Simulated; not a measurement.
# SrGe2Cd2, a composed functional: a self-consistent calculation at fixed positions

Program: an electronic-structure code (development build), plane waves with its own PAW datasets. The cell matches entry 7222881 of the Crystallography Open Database, at 1.022 times its volume per atom.

## Input

Lengths are in Å, energies in eV and positions fractional. Keys for the starting density, mixing and convergence are left out.

```yaml
crystal:
  lattice:
    - [0.0, 4.593514, 0.0]
    - [4.593514, 0.0, 0.0]
    - [2.296757, 2.296757, -5.857737]
  atoms:
    - { symbol: Sr, position: [0.0, 0.0, 0.0] }
    - { symbol: Ge, position: [0.391, 0.391, 0.218] }
    - { symbol: Ge, position: [0.609, 0.609, 0.782] }
    - { symbol: Cd, position: [0.75, 0.25, 0.5] }
    - { symbol: Cd, position: [0.25, 0.75, 0.5] }
kpoints:
  mp_grid: { grid: [3, 3, 2], shift: [0, 0, 0] }
magnetization:
  spin_polarized: false
scf:
  occupations: { method: fermi_dirac, width: 0.0388 }
hamiltonian:
  pseudopotentials: { kind: paw }
  xc: { preset: r2scan0, exx: 0.234 }
basis:
  ecutwfc: 500
```

## Result

The hybrid ran on the mesh above. Its free energy and density were then corrected to a 4×4×3 mesh, by adding the change that an r2SCAN run showed between the two meshes.

- Free energy: -28696.4524 eV per cell, -5739.2905 eV per atom (its zero depends on the PAW datasets)
- Valence electrons: 78
- k-points at the start of the run: 8
- Spin: not polarised

Electrons near each atom are the smooth valence density's integral over a sphere (radii in Å: Sr 1.40, Ge 1.40, Cd 1.40). The spheres may overlap, only waves up to 11 Å⁻¹ are summed, and the values aren't ionic charges.

| Atom | Electrons |
|---|---|
| Sr 1 | 7.91 |
| Ge 2 | 12.89 |
| Ge 3 | 12.89 |
| Cd 4 | 18.72 |
| Cd 5 | 18.72 |

Long-wave Fourier components of the smooth valence density, as its integral over the cell times exp(-iG·r), in electrons:

| h k l | d, Å | Re | Im |
|---|---|---|---|
| 0 0 1 | 5.858 | -22.8 | 0.00 |
| 0 1 0 | 4.277 | -11.4 | 0.00 |
| 0 1 1 | 4.277 | -11.4 | 0.00 |
| 1 0 0 | 4.277 | -11.4 | 0.00 |
| 1 0 1 | 4.277 | -11.4 | 0.00 |
| 1 1 1 | 3.248 | -3.24 | 0.00 |
| 1 -1 0 | 3.248 | -3.20 | 0.00 |
| 0 1 2 | 2.975 | 13.6 | 0.00 |
| 0 1 -1 | 2.975 | 13.6 | 0.00 |
| 1 0 2 | 2.975 | 13.6 | 0.00 |
| 1 0 -1 | 2.975 | 13.6 | 0.00 |
| 0 0 2 | 2.929 | 13.2 | 0.00 |
| 1 1 0 | 2.841 | 33.9 | 0.00 |
| 1 1 2 | 2.841 | 34.0 | 0.00 |

This state isn't known to be the ground state.
